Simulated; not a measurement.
# La2Ni4, a composed functional: a self-consistent calculation at fixed positions

Program: an electronic-structure code (development build), plane waves with its own PAW datasets. The cell matches entry 1537960 of the Crystallography Open Database, at 1.022 times its volume per atom.

## Input

Lengths are in Å, energies in eV and positions fractional. Keys for the starting density, mixing and convergence are left out.

```yaml
crystal:
  lattice:
    - [0.0, 3.72048352, 3.72048352]
    - [3.72048352, 0.0, 3.72048352]
    - [3.72048352, 3.72048352, 0.0]
  atoms:
    - { symbol: La, position: [0.0, 0.0, 0.0] }
    - { symbol: La, position: [0.25, 0.25, 0.25] }
    - { symbol: Ni, position: [0.625, 0.625, 0.625] }
    - { symbol: Ni, position: [0.125, 0.625, 0.625] }
    - { symbol: Ni, position: [0.625, 0.625, 0.125] }
    - { symbol: Ni, position: [0.625, 0.125, 0.625] }
kpoints:
  mp_grid: { grid: [3, 3, 3], shift: [0, 0, 0] }
magnetization:
  spin_polarized: false
scf:
  occupations: { method: fermi_dirac }
hamiltonian:
  pseudopotentials: { kind: paw }
  xc:
    exchange: pbe
    correlation: pbe
    exx: { coeff: 0.165, omega: 0.287 }
basis:
  ecutwfc: 420
```

## Result

The hybrid ran on the mesh above. Its free energy and density were then corrected to a 4×4×4 mesh, by adding the change that a PBE run showed between the two meshes.

- Free energy: -35860.9098 eV per cell, -5976.8183 eV per atom (its zero depends on the PAW datasets)
- Valence electrons: 94
- k-points at the start of the run: 4
- Spin: not polarised

Electrons near each atom are the smooth valence density's integral over a sphere (radii in Å: La 1.40, Ni 1.38). The spheres may overlap, only waves up to 11 Å⁻¹ are summed, and the values aren't ionic charges.

| Atom | Electrons |
|---|---|
| La 1 | 8.39 |
| La 2 | 8.39 |
| Ni 3 | 17.58 |
| Ni 4 | 17.58 |
| Ni 5 | 17.58 |
| Ni 6 | 17.58 |

Long-wave Fourier components of the smooth valence density, as its integral over the cell times exp(-iG·r), in electrons:

| h k l | d, Å | Re | Im |
|---|---|---|---|
| 0 0 1 | 4.296 | -15.7 | 15.7 |
| 0 1 0 | 4.296 | -15.7 | 15.7 |
| 1 0 0 | 4.296 | -15.7 | 15.7 |
| 1 1 1 | 4.296 | -15.7 | -15.7 |
| 1 2 1 | 2.631 | 6.10 | 0.00 |
| 2 1 1 | 2.631 | 6.10 | 0.00 |
| 0 1 -1 | 2.631 | 6.10 | 0.00 |
| 1 0 -1 | 2.631 | 6.10 | 0.00 |
| 1 1 2 | 2.631 | 6.10 | 0.00 |
| 1 -1 0 | 2.631 | 6.10 | 0.00 |
| 0 1 2 | 2.244 | 18.3 | 18.3 |
| 0 2 1 | 2.244 | 18.3 | 18.3 |
| 1 0 2 | 2.244 | 18.3 | 18.3 |
| 1 1 -1 | 2.244 | 18.3 | -18.3 |

This state isn't known to be the ground state.
